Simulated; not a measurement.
# LaBi2O4Br, r2SCAN: a self-consistent calculation at fixed positions

Program: an electronic-structure code (development build), plane waves with its own PAW datasets. The cell is a known structure type with other elements put in, at an estimated volume. It was generated, and needn't be a real material.

## Input

Lengths are in Å, energies in eV and positions fractional. Keys for the starting density, mixing and convergence are left out.

```yaml
crystal:
  lattice:
    - [3.854478, 0.0, 0.0]
    - [0.0, 3.854478, 0.0]
    - [0.0, 0.0, 9.302384]
  atoms:
    - { symbol: La, position: [0.0, 0.0, 0.0] }
    - { symbol: Bi, position: [0.5, 0.5, 0.7344] }
    - { symbol: Bi, position: [0.5, 0.5, 0.2656] }
    - { symbol: O, position: [0.5, 0.0, 0.847] }
    - { symbol: O, position: [0.0, 0.5, 0.847] }
    - { symbol: O, position: [0.5, 0.0, 0.153] }
    - { symbol: O, position: [0.0, 0.5, 0.153] }
    - { symbol: Br, position: [0.0, 0.0, 0.5] }
kpoints:
  mp_grid: { grid: [5, 5, 2], shift: [0.0, 0.0, 0.5] }
magnetization:
  spin_polarized: false
scf:
  occupations: { method: fermi_dirac, width: 0.0484 }
  lower_state_search: "off"
hamiltonian:
  pseudopotentials: { kind: paw }
  xc: r2scan
basis:
  ecutwfc: 500
```

## Result

- Free energy: -36159.9935 eV per cell, -4519.9992 eV per atom (its zero depends on the PAW datasets)
- Energy extrapolated to zero smearing: -36159.9935 eV per cell
- Valence electrons: 72
- k-points at the start of the run: 6
- Spin: not polarised

Electrons near each atom are the smooth valence density's integral over a sphere (radii in Å: La 1.40, Bi 1.40, O 0.95, Br 1.40). The spheres may overlap, only waves up to 11 Å⁻¹ are summed, and the values aren't ionic charges.

| Atom | Electrons |
|---|---|
| La 1 | 8.42 |
| Bi 2 | 12.78 |
| Bi 3 | 12.78 |
| O 4 | 5.79 |
| O 5 | 5.79 |
| O 6 | 5.79 |
| O 7 | 5.79 |
| Br 8 | 6.10 |

Long-wave Fourier components of the smooth valence density, as its integral over the cell times exp(-iG·r), in electrons:

| h k l | d, Å | Re | Im |
|---|---|---|---|
| 0 0 1 | 9.302 | 14.0 | 0.00 |
| 0 0 2 | 4.651 | -17.1 | 0.00 |
| 0 1 0 | 3.854 | -9.36 | 0.00 |
| 1 0 0 | 3.854 | -9.36 | 0.00 |
| 0 1 1 | 3.561 | 3.45 | 0.00 |
| 0 1 -1 | 3.561 | 3.45 | 0.00 |
| 1 0 1 | 3.561 | 3.45 | 0.00 |
| 1 0 -1 | 3.561 | 3.45 | 0.00 |
| 0 0 3 | 3.101 | -12.0 | 0.00 |
| 0 1 2 | 2.968 | 22.1 | 0.00 |
| 0 1 -2 | 2.968 | 22.1 | 0.00 |
| 1 0 2 | 2.968 | 22.1 | 0.00 |
| 1 0 -2 | 2.968 | 22.1 | 0.00 |
| 1 1 0 | 2.725 | 2.78 | 0.00 |

This state isn't known to be the ground state.
